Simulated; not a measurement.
# Ge2Ga6, a composed functional: a self-consistent calculation at fixed positions

Program: an electronic-structure code (development build), plane waves with its own PAW datasets. The cell is a known structure type with other elements put in, at an estimated volume. It was generated, and needn't be a real material.

## Input

Lengths are in Å, energies in eV and positions fractional. Keys for the starting density, mixing and convergence are left out.

```yaml
crystal:
  lattice:
    - [5.191368, 0.0, 0.0]
    - [0.0, 5.191368, 0.0]
    - [0.0, 0.0, 5.191368]
  atoms:
    - { symbol: Ge, position: [0.0, 0.0, 0.0] }
    - { symbol: Ge, position: [0.5, 0.5, 0.5] }
    - { symbol: Ga, position: [0.25, 0.0, 0.5] }
    - { symbol: Ga, position: [0.5, 0.75, 0.0] }
    - { symbol: Ga, position: [0.75, 0.0, 0.5] }
    - { symbol: Ga, position: [0.5, 0.25, 0.0] }
    - { symbol: Ga, position: [0.0, 0.5, 0.75] }
    - { symbol: Ga, position: [0.0, 0.5, 0.25] }
kpoints:
  mp_grid: { grid: [2, 2, 2], shift: [0, 0, 0] }
magnetization:
  spin_polarized: false
scf:
  occupations: { method: fermi_dirac }
hamiltonian:
  pseudopotentials: { kind: paw }
  xc: { exchange: pbesol, correlation: pbesol, exx: { coeff: 0.351 } }
basis:
  ecutwfc: 420
```

## Result

The hybrid ran on the mesh above. Its free energy and density were then corrected to a 4×4×4 mesh, by adding the change that a PBEsol run showed between the two meshes.

- Free energy: -31100.4943 eV per cell, -3887.5618 eV per atom (its zero depends on the PAW datasets)
- Valence electrons: 106
- k-points at the start of the run: 4
- Spin: not polarised

Electrons near each atom are the smooth valence density's integral over a sphere (radii in Å: Ge 1.40, Ga 1.40). The spheres may overlap, only waves up to 11 Å⁻¹ are summed, and the values aren't ionic charges.

| Atom | Electrons |
|---|---|
| Ge 1 | 12.68 |
| Ge 2 | 12.68 |
| Ga 3 | 11.98 |
| Ga 4 | 11.98 |
| Ga 5 | 11.98 |
| Ga 6 | 11.98 |
| Ga 7 | 11.98 |
| Ga 8 | 11.98 |

Long-wave Fourier components of the smooth valence density, as its integral over the cell times exp(-iG·r), in electrons:

| h k l | d, Å | Re | Im |
|---|---|---|---|
| 0 1 1 | 3.671 | 1.36 | 0.00 |
| 0 1 -1 | 3.671 | 1.36 | 0.00 |
| 1 0 1 | 3.671 | 1.36 | 0.00 |
| 1 0 -1 | 3.671 | 1.36 | 0.00 |
| 1 1 0 | 3.671 | 1.36 | 0.00 |
| 1 -1 0 | 3.671 | 1.36 | 0.00 |
| 0 0 2 | 2.596 | 34.3 | 0.00 |
| 0 2 0 | 2.596 | 34.3 | 0.00 |
| 2 0 0 | 2.596 | 34.3 | 0.00 |
| 0 1 2 | 2.322 | 31.0 | 0.00 |
| 0 1 -2 | 2.322 | 31.0 | 0.00 |
| 0 2 1 | 2.322 | -31.0 | 0.00 |
| 0 2 -1 | 2.322 | -31.0 | 0.00 |
| 1 0 2 | 2.322 | -31.0 | 0.00 |

This state isn't known to be the ground state.
